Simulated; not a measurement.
# Cu4Ga4O8Si, PBE: a self-consistent calculation at fixed positions

Program: an electronic-structure code (development build), plane waves with its own PAW datasets. The cell is a crystal's, with a point defect. It was generated, and needn't be a real material.

## Input

Lengths are in Å, energies in eV and positions fractional. Keys for the starting density, mixing and convergence are left out.

```yaml
crystal:
  lattice:
    - [5.548171, -0.000636, 0.002869]
    - [-0.00077, 6.729268, -0.003742]
    - [0.002771, -0.002986, 5.359408]
  atoms:
    - { symbol: Cu, position: [0.456924, 0.144093, 0.517277] }
    - { symbol: Cu, position: [0.51171, 0.863979, 0.003006] }
    - { symbol: Cu, position: [0.050935, 0.58006, 0.999533] }
    - { symbol: Cu, position: [0.936984, 0.399148, 0.494418] }
    - { symbol: Ga, position: [0.096056, 0.121128, 0.021581] }
    - { symbol: Ga, position: [0.927417, 0.847313, 0.504485] }
    - { symbol: Ga, position: [0.417069, 0.616059, 0.487722] }
    - { symbol: Ga, position: [0.584908, 0.381282, 0.020942] }
    - { symbol: O, position: [0.382217, 0.137141, 0.892538] }
    - { symbol: O, position: [0.561956, 0.852997, 0.395636] }
    - { symbol: O, position: [0.116108, 0.649326, 0.386263] }
    - { symbol: O, position: [0.932548, 0.362549, 0.914602] }
    - { symbol: O, position: [0.421516, 0.608668, 0.833899] }
    - { symbol: O, position: [0.574393, 0.399134, 0.326153] }
    - { symbol: O, position: [0.070666, 0.072899, 0.354486] }
    - { symbol: O, position: [0.907674, 0.88489, 0.852993] }
    - { symbol: Si, position: [0.81018, 0.622443, 0.299933] }
kpoints:
  mp_grid: { grid: [3, 3, 4], shift: [0.0, 0.5, 0.5] }
magnetization:
  spin_polarized: false
scf:
  occupations: { method: fermi_dirac }
  lower_state_search: "off"
hamiltonian:
  pseudopotentials: { kind: paw }
  xc: pbe
basis:
  ecutwfc: 420
```

## Result

- Free energy: -46795.2675 eV per cell, -2752.6628 eV per atom (its zero depends on the PAW datasets)
- Energy extrapolated to zero smearing: -46795.1841 eV per cell
- Valence electrons: 180
- k-points at the start of the run: 18
- Spin: not polarised

Electrons near each atom are the smooth valence density's integral over a sphere (radii in Å: Cu 1.40, Ga 1.40, O 0.95, Si 1.40). The spheres may overlap, only waves up to 11 Å⁻¹ are summed, and the values aren't ionic charges.

| Atom | Electrons |
|---|---|
| Cu 1 | 18.42 |
| Cu 2 | 18.57 |
| Cu 3 | 19.53 |
| Cu 4 | 18.77 |
| Ga 5 | 13.18 |
| Ga 6 | 13.39 |
| Ga 7 | 13.53 |
| Ga 8 | 13.17 |
| O 9 | 5.75 |
| O 10 | 5.70 |
| O 11 | 5.96 |
| O 12 | 5.81 |
| O 13 | 5.69 |
| O 14 | 5.91 |
| O 15 | 5.69 |
| O 16 | 5.59 |
| Si 17 | 5.45 |

Long-wave Fourier components of the smooth valence density, as its integral over the cell times exp(-iG·r), in electrons:

| h k l | d, Å | Re | Im |
|---|---|---|---|
| 0 1 0 | 6.729 | -11.0 | 3.02 |
| 1 0 0 | 5.548 | -0.81 | -3.26 |
| 0 0 1 | 5.359 | -0.09 | -5.74 |
| 1 -1 0 | 4.281 | -17.7 | -6.26 |
| 1 1 0 | 4.280 | -18.2 | -5.72 |
| 0 1 -1 | 4.195 | -0.07 | 2.86 |
| 0 1 1 | 4.190 | 1.27 | 9.95 |
| 1 0 1 | 3.857 | 2.27 | -6.77 |
| 1 0 -1 | 3.853 | -1.49 | -4.10 |
| 0 2 0 | 3.365 | 7.75 | 0.74 |
| 1 -1 1 | 3.348 | -4.65 | 6.49 |
| 1 1 1 | 3.345 | -8.32 | -15.5 |
| 1 1 -1 | 3.344 | 2.26 | -6.28 |
| 1 -1 -1 | 3.343 | 0.19 | 7.89 |

This state isn't known to be the ground state.
